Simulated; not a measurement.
# Ni4Gd4S8, r2SCAN: a self-consistent calculation at fixed positions

Program: an electronic-structure code (development build), plane waves with its own PAW datasets. The cell is a known structure type with other elements put in, then strained and with its atoms displaced. It was generated, and needn't be a real material.

## Input

Lengths are in Å, energies in eV and positions fractional. Keys for the starting density, mixing and convergence are left out.

```yaml
crystal:
  lattice:
    - [6.484581, -0.010061, -0.063421]
    - [-0.01103, 7.023369, -0.01436]
    - [-1.045021, -0.012074, 6.90623]
  atoms:
    - { symbol: Ni, position: [0.408692, 0.166374, 0.436782] }
    - { symbol: Ni, position: [0.580165, 0.648849, 0.051214] }
    - { symbol: Ni, position: [0.586796, 0.866562, 0.561346] }
    - { symbol: Ni, position: [0.417063, 0.343065, 0.943784] }
    - { symbol: Gd, position: [0.816744, 0.050036, 0.204416] }
    - { symbol: Gd, position: [0.198539, 0.552428, 0.299001] }
    - { symbol: Gd, position: [0.19779, 0.949604, 0.807817] }
    - { symbol: Gd, position: [0.811954, 0.442152, 0.691633] }
    - { symbol: S, position: [0.405317, 0.624168, 0.710501] }
    - { symbol: S, position: [0.579874, 0.120726, 0.792015] }
    - { symbol: S, position: [0.580174, 0.382413, 0.27486] }
    - { symbol: S, position: [0.409614, 0.882931, 0.201316] }
    - { symbol: S, position: [0.056608, 0.22781, 0.497537] }
    - { symbol: S, position: [0.923464, 0.725116, 0.981662] }
    - { symbol: S, position: [0.925279, 0.775447, 0.503807] }
    - { symbol: S, position: [0.087103, 0.27046, 0.009037] }
kpoints:
  mp_grid: { grid: [3, 3, 3], shift: [0.5, 0.5, 0.5] }
magnetization:
  spin_polarized: false
scf:
  occupations: { method: cold, width: 0.0178 }
  lower_state_search: standard
hamiltonian:
  pseudopotentials: { kind: paw }
  xc: r2scan
basis:
  ecutwfc: 500
```

## Result

- Free energy: -68001.8095 eV per cell, -4250.1131 eV per atom (its zero depends on the PAW datasets)
- Energy extrapolated to zero smearing: -68001.8095 eV per cell
- Valence electrons: 192
- k-points at the start of the run: 14
- Spin: not polarised

Electrons near each atom are the smooth valence density's integral over a sphere (radii in Å: Ni 1.38, Gd 1.40, S 1.32). The spheres may overlap, only waves up to 11 Å⁻¹ are summed, and the values aren't ionic charges.

| Atom | Electrons |
|---|---|
| Ni 1 | 17.47 |
| Ni 2 | 17.53 |
| Ni 3 | 17.46 |
| Ni 4 | 17.65 |
| Gd 5 | 15.78 |
| Gd 6 | 15.78 |
| Gd 7 | 15.81 |
| Gd 8 | 15.77 |
| S 9 | 5.37 |
| S 10 | 5.45 |
| S 11 | 5.44 |
| S 12 | 5.39 |
| S 13 | 5.46 |
| S 14 | 5.42 |
| S 15 | 5.43 |
| S 16 | 5.45 |

Long-wave Fourier components of the smooth valence density, as its integral over the cell times exp(-iG·r), in electrons:

| h k l | d, Å | Re | Im |
|---|---|---|---|
| 0 1 0 | 7.023 | 0.92 | -2.97 |
| 0 0 1 | 6.896 | 1.06 | -0.06 |
| 1 0 0 | 6.402 | -34.5 | -1.99 |
| 1 0 -1 | 5.116 | -0.76 | -1.78 |
| 0 1 -1 | 4.931 | -15.2 | 0.91 |
| 0 1 1 | 4.910 | -18.2 | 3.03 |
| 1 -1 0 | 4.740 | 11.7 | 0.03 |
| 1 1 0 | 4.723 | -10.5 | 2.10 |
| 1 0 1 | 4.358 | -3.81 | -2.55 |
| 1 1 -1 | 4.135 | -2.25 | -0.27 |
| 1 -1 -1 | 4.135 | -1.13 | 1.63 |
| 1 -1 1 | 3.712 | 58.6 | -4.81 |
| 1 1 1 | 3.695 | 58.3 | -4.67 |
| 0 2 0 | 3.512 | 6.44 | 1.92 |

This state isn't known to be the ground state.
